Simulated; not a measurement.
# Pd4Ge2Ca4, PBE: a self-consistent calculation at fixed positions

Program: an electronic-structure code (development build), plane waves with its own PAW datasets. The cell is a slab in vacuum. It was generated, and needn't be a real material.

## Input

Lengths are in Å, energies in eV and positions fractional. Keys for the starting density, mixing and convergence are left out.

```yaml
crystal:
  lattice:
    - [8.23929, 0.0, 0.0]
    - [1.117505, 5.627932, 0.0]
    - [0.0, 0.0, 20.07661935]
  atoms:
    - { symbol: Pd, position: [0.418592, 0.118942, 0.54803713] }
    - { symbol: Pd, position: [0.912013, 0.533047, 0.57662195] }
    - { symbol: Pd, position: [0.915913, 0.030864, 0.55343641] }
    - { symbol: Pd, position: [0.295865, 0.426713, 0.44173952] }
    - { symbol: Ge, position: [0.101084, 0.210445, 0.50311783] }
    - { symbol: Ge, position: [0.648607, 0.745427, 0.54639384] }
    - { symbol: Ca, position: [0.470816, 0.915061, 0.42337805] }
    - { symbol: Ca, position: [0.691057, 0.321202, 0.47034443] }
    - { symbol: Ca, position: [0.958234, 0.777627, 0.43397641] }
    - { symbol: Ca, position: [0.288217, 0.661852, 0.56654256] }
kpoints:
  mp_grid: { grid: [3, 3, 1], shift: [0.5, 0.0, 0.0] }
magnetization:
  spin_polarized: true
  magnetic_field: 334.46
scf:
  occupations: { method: fermi_dirac }
hamiltonian:
  pseudopotentials: { kind: paw }
  xc: pbe
efield:
  axis: 3
  dipole_correction: true
  amplitude: -0.239
basis:
  ecutwfc: 420
```

## Result

- Free energy: -43750.2756 eV per cell, -4375.0276 eV per atom (its zero depends on the PAW datasets)
- Energy extrapolated to zero smearing: -43750.1621 eV per cell
- Valence electrons: 140
- k-points at the start of the run: 5
- Spin: collinear
- Total spin moment of the cell: about 0.4 μB

Electrons near each atom are the smooth valence density's integral over a sphere (radii in Å: Pd 1.40, Ge 1.40, Ca 1.40). The spheres may overlap, only waves up to 11 Å⁻¹ are summed, and the values aren't ionic charges. The spin moments are the program's own, from other spheres that don't overlap.

| Atom | Electrons | Spin moment, μB |
|---|---|---|
| Pd 1 | 17.27 | 0.01 |
| Pd 2 | 17.25 | 0.01 |
| Pd 3 | 17.36 | 0.01 |
| Pd 4 | 17.24 | 0.01 |
| Ge 5 | 13.09 | 0.01 |
| Ge 6 | 12.99 | 0.01 |
| Ca 7 | 8.45 | 0.01 |
| Ca 8 | 8.48 | 0.01 |
| Ca 9 | 8.40 | 0.01 |
| Ca 10 | 8.39 | 0.00 |

Long-wave Fourier components of the smooth valence density, as its integral over the cell times exp(-iG·r), in electrons:

| h k l | d, Å | Re | Im |
|---|---|---|---|
| 0 0 1 | 20.077 | -130 | 11.1 |
| 0 0 2 | 10.038 | 102 | -20.3 |
| 1 0 0 | 8.082 | 6.64 | -3.90 |
| 1 0 1 | 7.497 | -14.0 | 10.9 |
| 1 0 -1 | 7.497 | 2.12 | -3.26 |
| 0 0 3 | 6.692 | -63.6 | 26.1 |
| 1 0 2 | 6.295 | 18.5 | -15.3 |
| 1 0 -2 | 6.295 | -10.1 | 8.33 |
| 0 1 0 | 5.628 | 0.69 | -5.75 |
| 0 1 1 | 5.419 | -3.75 | 8.78 |
| 0 1 -1 | 5.419 | 0.65 | 5.16 |
| 1 0 3 | 5.154 | -19.5 | 15.8 |
| 1 0 -3 | 5.154 | 15.5 | -9.96 |
| 1 1 0 | 5.109 | -23.1 | 4.34 |

This state isn't known to be the ground state.
